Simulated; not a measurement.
# Si2GdPd2, a composed functional: a self-consistent calculation at fixed positions

Program: an electronic-structure code (development build), plane waves with its own PAW datasets. The cell is a known structure type with other elements put in, then strained and with its atoms displaced. It was generated, and needn't be a real material.

## Input

Lengths are in Å, energies in eV and positions fractional. Keys for the starting density, mixing and convergence are left out.

```yaml
crystal:
  lattice:
    - [0.013397, 4.323545, 0.046911]
    - [4.099597, 0.013397, -0.068247]
    - [2.139082, 2.111704, -5.008512]
  atoms:
    - { symbol: Si, position: [0.407739, 0.368157, 0.235238] }
    - { symbol: Si, position: [0.60631, 0.599651, 0.778507] }
    - { symbol: Gd, position: [0.996125, 0.004289, 0.005893] }
    - { symbol: Pd, position: [0.749213, 0.260782, 0.507161] }
    - { symbol: Pd, position: [0.236811, 0.750571, 0.507327] }
kpoints:
  mp_grid: { grid: [5, 5, 4], shift: [0.5, 0.5, 0.0] }
magnetization:
  spin_polarized: false
scf:
  occupations: { method: fermi_dirac }
  lower_state_search: "off"
hamiltonian:
  pseudopotentials: { kind: paw }
  xc: { exchange: { slater: 0.24, pbe: 0.76 }, correlation: pbe }
basis:
  ecutwfc: 420
```

## Result

- Free energy: -24373.9392 eV per cell, -4874.7878 eV per atom (its zero depends on the PAW datasets)
- Energy extrapolated to zero smearing: -24373.4876 eV per cell
- Valence electrons: 62
- k-points at the start of the run: 51
- Spin: not polarised

Electrons near each atom are the smooth valence density's integral over a sphere (radii in Å: Si 1.40, Gd 1.40, Pd 1.40). The spheres may overlap, only waves up to 11 Å⁻¹ are summed, and the values aren't ionic charges.

| Atom | Electrons |
|---|---|
| Si 1 | 3.64 |
| Si 2 | 3.62 |
| Gd 3 | 15.80 |
| Pd 4 | 17.46 |
| Pd 5 | 17.45 |

Long-wave Fourier components of the smooth valence density, as the integral over the cell of the density times exp(-iG·r), in electrons:

| h k l | d, Å | Re | Im |
|---|---|---|---|
| 0 0 1 | 4.995 | -15.3 | 0.82 |
| 1 0 0 | 4.000 | 10.8 | 0.51 |
| 1 0 1 | 3.935 | 9.05 | 0.08 |
| 0 1 1 | 3.836 | 10.6 | -1.05 |
| 0 1 0 | 3.748 | 8.88 | -0.58 |
| 1 1 1 | 2.984 | -10.6 | 0.49 |
| 1 -1 0 | 2.964 | -10.6 | -1.63 |
| 1 0 -1 | 2.667 | 9.20 | 0.51 |
| 0 1 2 | 2.627 | 9.24 | -0.84 |
| 1 0 2 | 2.610 | 10.7 | -0.59 |
| 1 -1 -1 | 2.594 | 29.6 | 3.34 |
| 1 1 2 | 2.572 | 29.2 | -2.37 |
| 1 1 0 | 2.552 | 29.2 | 0.15 |
| 0 1 -1 | 2.543 | 10.1 | 0.19 |

This state isn't known to be the ground state. Spin polarisation was switched off, and a magnetic state may lie much lower.
